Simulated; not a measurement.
# K2PtBr6, r2SCAN: a self-consistent calculation at fixed positions

Program: an electronic-structure code (development build), plane waves with its own PAW datasets. The cell is a known structure type with other elements put in, at an estimated volume. It was generated, and needn't be a real material.

## Input

Lengths are in Å, energies in eV and positions fractional. Keys for the starting density, mixing and convergence are left out.

```yaml
crystal:
  lattice:
    - [0.0, 5.060617, 5.060617]
    - [5.060617, 0.0, 5.060617]
    - [5.060617, 5.060617, 0.0]
  atoms:
    - { symbol: K, position: [0.25, 0.25, 0.25] }
    - { symbol: K, position: [0.75, 0.75, 0.75] }
    - { symbol: Pt, position: [0.0, 0.0, 0.0] }
    - { symbol: Br, position: [0.76, 0.24, 0.24] }
    - { symbol: Br, position: [0.24, 0.76, 0.24] }
    - { symbol: Br, position: [0.24, 0.76, 0.76] }
    - { symbol: Br, position: [0.76, 0.24, 0.76] }
    - { symbol: Br, position: [0.24, 0.24, 0.76] }
    - { symbol: Br, position: [0.76, 0.76, 0.24] }
kpoints:
  mp_grid: { grid: [3, 3, 3], shift: [0.0, 0.0, 0.0] }
magnetization:
  spin_polarized: false
scf:
  occupations: { method: fermi_dirac }
  lower_state_search: "off"
hamiltonian:
  pseudopotentials: { kind: paw }
  xc: r2scan
basis:
  ecutwfc: 500
```

## Result

- Free energy: -32389.1445 eV per cell, -3598.7938 eV per atom (its zero depends on the PAW datasets)
- Energy extrapolated to zero smearing: -32389.1444 eV per cell
- Valence electrons: 78
- k-points at the start of the run: 4
- Spin: not polarised

Electrons near each atom are the smooth valence density's integral over a sphere (radii in Å: K 1.40, Pt 1.40, Br 1.40). The spheres may overlap, only waves up to 11 Å⁻¹ are summed, and the values aren't ionic charges.

| Atom | Electrons |
|---|---|
| K 1 | 7.79 |
| K 2 | 7.79 |
| Pt 3 | 17.21 |
| Br 4 | 6.16 |
| Br 5 | 6.16 |
| Br 6 | 6.16 |
| Br 7 | 6.16 |
| Br 8 | 6.16 |
| Br 9 | 6.16 |

Long-wave Fourier components of the smooth valence density, as its integral over the cell times exp(-iG·r), in electrons:

| h k l | d, Å | Re | Im |
|---|---|---|---|
| 0 0 1 | 5.843 | 17.6 | 0.00 |
| 0 1 0 | 5.843 | 17.6 | 0.00 |
| 1 0 0 | 5.843 | 17.6 | 0.00 |
| 1 1 1 | 5.843 | 17.6 | 0.00 |
| 0 1 1 | 5.061 | 11.0 | 0.00 |
| 1 0 1 | 5.061 | 11.0 | 0.00 |
| 1 1 0 | 5.061 | 11.0 | 0.00 |
| 0 1 -1 | 3.578 | 16.2 | 0.00 |
| 1 0 -1 | 3.578 | 16.2 | 0.00 |
| 1 1 2 | 3.578 | 16.2 | 0.00 |
| 1 2 1 | 3.578 | 16.2 | 0.00 |
| 1 -1 0 | 3.578 | 16.2 | 0.00 |
| 2 1 1 | 3.578 | 16.2 | 0.00 |
| 0 1 2 | 3.052 | 10.6 | 0.00 |

This state isn't known to be the ground state.
